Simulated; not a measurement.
# Pd4Pr2Pb2O8V2As2, PBE: a self-consistent calculation at fixed positions

Program: an electronic-structure code (development build), plane waves with its own PAW datasets. The cell is a stack of two films. It was generated, and needn't be a real material.

## Input

Lengths are in Å, energies in eV and positions fractional. Keys for the starting density, mixing and convergence are left out.

```yaml
crystal:
  lattice:
    - [6.870656, -0.0166, 0.071443]
    - [0.012041, -4.986623, -0.028411]
    - [0.105777, 0.057991, 9.793131]
  atoms:
    - { symbol: Pd, position: [0.965764, 0.688098, 0.135078] }
    - { symbol: Pd, position: [0.468382, 0.190027, 0.402901] }
    - { symbol: Pd, position: [0.469691, 0.682855, 0.135808] }
    - { symbol: Pd, position: [0.966057, 0.19005, 0.403696] }
    - { symbol: Pr, position: [0.219817, 0.188971, 0.134391] }
    - { symbol: Pr, position: [0.714041, 0.697087, 0.403109] }
    - { symbol: Pb, position: [0.716408, 0.187387, 0.130598] }
    - { symbol: Pb, position: [0.222999, 0.691959, 0.402475] }
    - { symbol: O, position: [0.07712, 0.785191, 0.892682] }
    - { symbol: O, position: [0.573816, 0.464688, 0.687491] }
    - { symbol: O, position: [0.170501, 0.45753, 0.686792] }
    - { symbol: O, position: [0.670636, 0.785565, 0.890365] }
    - { symbol: V, position: [0.124141, 0.118073, 0.789239] }
    - { symbol: V, position: [0.618515, 0.116703, 0.789553] }
    - { symbol: O, position: [0.868883, 0.00769, 0.668259] }
    - { symbol: O, position: [0.371539, 0.240276, 0.909337] }
    - { symbol: O, position: [0.368503, 0.918252, 0.696027] }
    - { symbol: O, position: [0.870295, 0.319277, 0.879125] }
    - { symbol: As, position: [0.872958, 0.639604, 0.93369] }
    - { symbol: As, position: [0.370332, 0.608306, 0.645712] }
kpoints:
  mp_grid: { grid: [3, 4, 2], shift: [0.5, 0.5, 0.0] }
magnetization:
  spin_polarized: false
scf:
  occupations: { method: fermi_dirac }
  lower_state_search: "off"
hamiltonian:
  pseudopotentials: { kind: paw }
  xc: pbe
basis:
  ecutwfc: 420
```

## Result

- Free energy: -85645.8851 eV per cell, -4282.2943 eV per atom (its zero depends on the PAW datasets)
- Energy extrapolated to zero smearing: -85645.1823 eV per cell
- Valence electrons: 230
- k-points at the start of the run: 12
- Spin: not polarised

Electrons near each atom are the smooth valence density's integral over a sphere (radii in Å: Pd 1.40, Pr 1.40, Pb 1.40, O 0.95, V 1.40, As 1.40). The spheres may overlap, only waves up to 11 Å⁻¹ are summed, and the values aren't ionic charges.

| Atom | Electrons |
|---|---|
| Pd 1 | 17.61 |
| Pd 2 | 17.17 |
| Pd 3 | 17.14 |
| Pd 4 | 17.10 |
| Pr 5 | 10.40 |
| Pr 6 | 10.38 |
| Pb 7 | 12.02 |
| Pb 8 | 12.10 |
| O 9 | 5.85 |
| O 10 | 5.83 |
| O 11 | 5.86 |
| O 12 | 5.85 |
| V 13 | 12.23 |
| V 14 | 12.19 |
| O 15 | 5.47 |
| O 16 | 5.55 |
| O 17 | 5.88 |
| O 18 | 5.81 |
| As 19 | 17.11 |
| As 20 | 17.00 |

Long-wave Fourier components of the smooth valence density, as its integral over the cell times exp(-iG·r), in electrons:

| h k l | d, Å | Re | Im |
|---|---|---|---|
| 0 0 1 | 9.791 | 10.1 | -1.32 |
| 1 0 0 | 6.869 | -1.23 | -0.12 |
| 1 0 1 | 5.680 | 19.7 | 15.0 |
| 1 0 -1 | 5.568 | 10.1 | 21.6 |
| 0 1 0 | 4.986 | -1.98 | 3.01 |
| 0 0 2 | 4.896 | -12.0 | 9.69 |
| 0 1 -1 | 4.465 | -9.13 | 10.3 |
| 0 1 1 | 4.422 | 1.44 | 19.6 |
| 1 1 0 | 4.045 | 3.10 | 6.82 |
| 1 0 2 | 4.027 | -4.05 | 25.7 |
| 1 -1 0 | 4.026 | 1.57 | 1.37 |
| 1 0 -2 | 3.947 | 22.6 | -7.53 |
| 1 -1 1 | 3.752 | -3.52 | -19.2 |
| 1 1 1 | 3.743 | -23.5 | 3.80 |

This state isn't known to be the ground state.
